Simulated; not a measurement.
# Fe2Ti2O6, PBE +U: a self-consistent calculation at fixed positions

Program: an electronic-structure code (development build), plane waves with its own PAW datasets. The cell matches entry 9000911 of the Crystallography Open Database, at 0.966 times its volume per atom.

## Input

Lengths are in Å, energies in eV and positions fractional. Keys for the starting density, mixing and convergence are left out.

```yaml
crystal:
  lattice:
    - [2.51566438, 1.4524206, 4.64462365]
    - [-2.51566438, 1.4524206, 4.64462365]
    - [0.0, -2.9048412, 4.64462365]
  atoms:
    - { symbol: Fe, position: [0.35542, 0.35542, 0.35542], spin: 4.0 }
    - { symbol: Fe, position: [0.64458, 0.64458, 0.64458], spin: -4.0 }
    - { symbol: Ti, position: [0.14645, 0.14645, 0.14645], spin: 1.0 }
    - { symbol: Ti, position: [0.85355, 0.85355, 0.85355], spin: -1.0 }
    - { symbol: O, position: [0.5623, 0.95085, 0.2214], spin: 0.0 }
    - { symbol: O, position: [0.2214, 0.5623, 0.95085], spin: 0.0 }
    - { symbol: O, position: [0.95085, 0.2214, 0.5623], spin: 0.0 }
    - { symbol: O, position: [0.4377, 0.04915, 0.7786], spin: 0.0 }
    - { symbol: O, position: [0.7786, 0.4377, 0.04915], spin: 0.0 }
    - { symbol: O, position: [0.04915, 0.7786, 0.4377], spin: 0.0 }
kpoints:
  mp_grid: { grid: [4, 4, 4], shift: [0.5, 0.5, 0.5] }
magnetization:
  spin_polarized: true
scf:
  occupations: { method: fermi_dirac, width: 0.0794 }
hamiltonian:
  pseudopotentials: { kind: paw }
  xc: pbe
  hubbard:
    projectors: all-electron-ortho-atomic
    sites:
      - { species: Fe, l: d, u_eff: 5.36 }
      - { species: Ti, l: d, u_eff: 2.97 }
basis:
  ecutwfc: 420
```

## Result

- Free energy: -17364.1270 eV per cell, -1736.4127 eV per atom (its zero depends on the PAW datasets)
- Energy extrapolated to zero smearing: -17364.1270 eV per cell
- Valence electrons: 92
- k-points at the start of the run: 32 (the crystal's symmetry wasn't imposed)
- Spin: collinear
- Total spin moment of the cell: about 0.0 μB

Electrons near each atom are the smooth valence density's integral over a sphere (radii in Å: Fe 1.40, Ti 1.40, O 0.95). The spheres may overlap, only waves up to 11 Å⁻¹ are summed, and the values aren't ionic charges. The spin moments are the program's own, from other spheres that don't overlap.

| Atom | Electrons | Spin moment, μB |
|---|---|---|
| Fe 1 | 15.51 | 3.40 |
| Fe 2 | 15.51 | -3.40 |
| Ti 3 | 12.22 | -0.01 |
| Ti 4 | 12.22 | 0.01 |
| O 5 | 5.81 | 0.00 |
| O 6 | 5.81 | 0.00 |
| O 7 | 5.81 | 0.00 |
| O 8 | 5.81 | 0.00 |
| O 9 | 5.81 | 0.00 |
| O 10 | 5.81 | 0.00 |

Long-wave Fourier components of the smooth valence density, as its integral over the cell times exp(-iG·r), in electrons:

| h k l | d, Å | Re | Im |
|---|---|---|---|
| 1 1 1 | 4.645 | 4.38 | 0.00 |
| 0 0 1 | 4.159 | -3.19 | 0.00 |
| 0 1 0 | 4.159 | -3.20 | 0.00 |
| 1 0 0 | 4.159 | -3.22 | 0.00 |
| 1 1 0 | 3.694 | -13.6 | 0.00 |
| 0 1 1 | 3.694 | -13.6 | 0.00 |
| 1 0 1 | 3.694 | -13.6 | 0.00 |
| 1 1 2 | 2.721 | -27.9 | 0.00 |
| 1 2 1 | 2.721 | -27.8 | 0.00 |
| 2 1 1 | 2.721 | -28.0 | 0.00 |
| 0 1 -1 | 2.516 | 21.1 | 0.00 |
| 1 0 -1 | 2.516 | 21.1 | 0.00 |
| 1 -1 0 | 2.516 | 21.2 | 0.00 |
| 2 2 1 | 2.348 | 0.91 | 0.00 |

This state isn't known to be the ground state.
